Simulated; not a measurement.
# Sr2Fe2O4, r2SCAN +U: a self-consistent calculation at fixed positions

Program: an electronic-structure code (development build), plane waves with its own PAW datasets. The cell matches entry 4124111 of the Crystallography Open Database, at 1.007 times its volume per atom.

## Input

Lengths are in Å, energies in eV and positions fractional. Keys for the starting density, mixing and convergence are left out.

```yaml
crystal:
  lattice:
    - [4.00090219, 0.0, 3.48337036]
    - [0.0, 4.00090219, 0.0]
    - [4.00090219, 0.0, -3.48337036]
  atoms:
    - { symbol: Sr, position: [0.0, 0.5, 0.5] }
    - { symbol: Sr, position: [0.5, 0.5, 0.0] }
    - { symbol: Fe, position: [0.0, 0.0, 0.0] }
    - { symbol: Fe, position: [0.5, 0.0, 0.5] }
    - { symbol: O, position: [0.25, 0.0, 0.25] }
    - { symbol: O, position: [0.75, 0.0, 0.75] }
    - { symbol: O, position: [0.0, 0.5, 0.0] }
    - { symbol: O, position: [0.5, 0.5, 0.5] }
kpoints:
  mp_grid: { grid: [4, 5, 4], shift: [0.0, 0.0, 0.0] }
magnetization:
  spin_polarized: true
scf:
  occupations: { method: fermi_dirac, width: 0.0258 }
hamiltonian:
  pseudopotentials: { kind: paw }
  xc: r2scan
  hubbard:
    projectors: all-electron-ortho-atomic
    sites: [{ species: Fe, l: d, u_eff: 4.51 }]
basis:
  ecutwfc: 500
```

## Result

- Free energy: -18361.2145 eV per cell, -2295.1518 eV per atom (its zero depends on the PAW datasets)
- Energy extrapolated to zero smearing: -18361.2145 eV per cell
- Valence electrons: 76
- k-points at the start of the run: 42 (the crystal's symmetry wasn't imposed)
- Spin: collinear
- Total spin moment of the cell: about 0.0 μB

Electrons near each atom are the smooth valence density's integral over a sphere (radii in Å: Sr 1.40, Fe 1.40, O 0.95). The spheres may overlap, only waves up to 11 Å⁻¹ are summed, and the values aren't ionic charges. The spin moments are the program's own, from other spheres that don't overlap.

| Atom | Electrons | Spin moment, μB |
|---|---|---|
| Sr 1 | 8.10 | 0.00 |
| Sr 2 | 8.10 | 0.00 |
| Fe 3 | 15.65 | -3.42 |
| Fe 4 | 15.65 | 3.42 |
| O 5 | 5.74 | 0.00 |
| O 6 | 5.74 | 0.00 |
| O 7 | 5.74 | -0.11 |
| O 8 | 5.74 | 0.11 |

Long-wave Fourier components of the smooth valence density, as its integral over the cell times exp(-iG·r), in electrons:

| h k l | d, Å | Re | Im |
|---|---|---|---|
| 0 1 0 | 4.001 | 13.2 | 0.00 |
| 1 0 1 | 4.001 | 13.2 | 0.00 |
| 1 0 -1 | 3.483 | 33.2 | 0.00 |
| 1 1 1 | 2.829 | 13.0 | 0.00 |
| 1 -1 1 | 2.829 | 13.0 | 0.00 |
| 0 0 2 | 2.627 | 28.6 | 0.00 |
| 1 1 -1 | 2.627 | 28.6 | 0.00 |
| 1 -1 -1 | 2.627 | 28.6 | 0.00 |
| 2 0 0 | 2.627 | 28.6 | 0.00 |
| 0 1 2 | 2.196 | -1.21 | 0.00 |
| 0 1 -2 | 2.196 | -1.21 | 0.00 |
| 2 1 0 | 2.196 | -1.21 | 0.00 |
| 2 -1 0 | 2.196 | -1.21 | 0.00 |
| 0 2 0 | 2.001 | 34.0 | 0.00 |

This state isn't known to be the ground state.
